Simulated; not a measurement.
# SrI2, BLYP: a self-consistent calculation at fixed positions

Program: an electronic-structure code (development build), plane waves with its own PAW datasets. The cell is a known structure type with other elements put in, at an estimated volume. It was generated, and needn't be a real material.

## Input

Lengths are in Å, energies in eV and positions fractional. Keys for the starting density, mixing and convergence are left out.

```yaml
crystal:
  lattice:
    - [0.0, 3.752633, 3.752633]
    - [3.752633, 0.0, 3.752633]
    - [3.752633, 3.752633, 0.0]
  atoms:
    - { symbol: Sr, position: [0.0, 0.0, 0.0] }
    - { symbol: I, position: [0.25, 0.25, 0.25] }
    - { symbol: I, position: [0.75, 0.75, 0.75] }
kpoints:
  mp_grid: { grid: [4, 4, 4], shift: [0.0, 0.0, 0.0] }
magnetization:
  spin_polarized: false
scf:
  occupations: { method: methfessel_paxton, width: 0.1194 }
  lower_state_search: "off"
hamiltonian:
  pseudopotentials: { kind: paw }
  xc: blyp
basis:
  ecutwfc: 420
```

## Result

- Free energy: -18622.4900 eV per cell, -6207.4967 eV per atom (its zero depends on the PAW datasets)
- Energy extrapolated to zero smearing: -18622.4900 eV per cell
- Valence electrons: 44
- k-points at the start of the run: 8
- Spin: not polarised

Electrons near each atom are the smooth valence density's integral over a sphere (radii in Å: Sr 1.40, I 1.40). The spheres may overlap, only waves up to 11 Å⁻¹ are summed, and the values aren't ionic charges.

| Atom | Electrons |
|---|---|
| Sr 1 | 8.05 |
| I 2 | 15.24 |
| I 3 | 15.24 |

Long-wave Fourier components of the smooth valence density, as the integral over the cell of the density times exp(-iG·r), in electrons:

| h k l | d, Å | Re | Im |
|---|---|---|---|
| 0 0 1 | 4.333 | 6.47 | 0.00 |
| 0 1 0 | 4.333 | 6.47 | 0.00 |
| 1 0 0 | 4.333 | 6.47 | 0.00 |
| 1 1 1 | 4.333 | 6.47 | 0.00 |
| 0 1 1 | 3.753 | -18.3 | 0.00 |
| 1 0 1 | 3.753 | -18.3 | 0.00 |
| 1 1 0 | 3.753 | -18.3 | 0.00 |
| 0 1 -1 | 2.654 | 22.1 | 0.00 |
| 1 0 -1 | 2.654 | 22.1 | 0.00 |
| 1 1 2 | 2.654 | 22.1 | 0.00 |
| 1 2 1 | 2.654 | 22.1 | 0.00 |
| 1 -1 0 | 2.654 | 22.1 | 0.00 |
| 2 1 1 | 2.654 | 22.1 | 0.00 |
| 0 1 2 | 2.263 | 3.01 | 0.00 |

This state isn't known to be the ground state.
